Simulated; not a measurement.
# CoFe, PBE: a self-consistent calculation at fixed positions

Program: an electronic-structure code (development build), plane waves with its own PAW datasets. The cell is a known structure type with other elements put in, at an estimated volume, with no exact symmetry. It was generated, and needn't be a real material.

## Input

Lengths are in Å, energies in eV and positions fractional. Keys for the starting density, mixing and convergence are left out.

```yaml
crystal:
  lattice:
    - [2.91052917, -0.05852515, -0.07776676]
    - [0.03334397, 3.03565738, 0.08699512]
    - [-0.09635445, 0.01439049, 2.82585272]
  atoms:
    - { symbol: Co, position: [0.037047617, 0.972236063, 0.020309925], spin: 2.34, spin_axis: [0.0, 0.0, 1.0] }
    - { symbol: Fe, position: [0.48390632, 0.521973671, 0.481224204], spin: 3.11, spin_axis: [1.0, 0.0, 0.0] }
kpoints:
  mp_grid: { grid: [6, 6, 6], shift: [0.5, 0.5, 0.5] }
magnetization:
  noncollinear: true
  spin_orbit: false
scf:
  occupations: { method: fermi_dirac }
hamiltonian:
  pseudopotentials: { kind: paw }
  xc: pbe
basis:
  ecutwfc: 420
```

## Result

The moments were held by a constraint that the input above leaves out: spin_locking {"lock_directions": true}.

- Free energy: -9605.9078 eV per cell, -4802.9539 eV per atom (its zero depends on the PAW datasets)
- Energy extrapolated to zero smearing: -9605.8463 eV per cell
- Valence electrons: 33
- k-points at the start of the run: 108
- Spin: spinor wavefunctions
- Total spin moment of the cell: about (2.6, 0.0, 1.2) μB

Electrons near each atom are the smooth valence density's integral over a sphere (radii in Å: Co 1.39, Fe 1.40). The spheres may overlap, only waves up to 11 Å⁻¹ are summed, and the values aren't ionic charges. The spin moments are the program's own, under a smooth weight round each atom that overlaps its neighbours', so an atom can show some of a neighbour's spin and they needn't add up to the total.

| Atom | Electrons | Spin moment (x, y, z), μB |
|---|---|---|
| Co 1 | 16.78 | 0.04, 0.00, 1.25 |
| Fe 2 | 15.75 | 2.53, 0.00, 0.00 |

Long-wave Fourier components of the smooth valence density, as its integral over the cell times exp(-iG·r), in electrons:

| h k l | d, Å | Re | Im |
|---|---|---|---|
| 0 1 0 | 3.035 | 1.10 | 3.80 |
| 1 0 0 | 2.907 | 0.91 | -4.01 |
| 0 0 1 | 2.821 | 1.17 | -2.86 |
| 1 -1 0 | 2.108 | 17.7 | -1.86 |
| 0 1 1 | 2.101 | 18.6 | 0.29 |
| 1 1 0 | 2.091 | 18.6 | -0.90 |
| 1 0 -1 | 2.088 | 18.5 | -1.18 |
| 0 1 -1 | 2.033 | 17.4 | 0.73 |
| 1 0 1 | 1.966 | 16.8 | -1.53 |
| 1 -1 -1 | 1.745 | 0.87 | -3.20 |
| 1 1 -1 | 1.697 | 1.21 | 1.65 |
| 1 1 1 | 1.663 | 1.03 | -2.03 |
| 1 -1 1 | 1.637 | 0.47 | -6.33 |
| 0 2 0 | 1.518 | 12.5 | 0.81 |
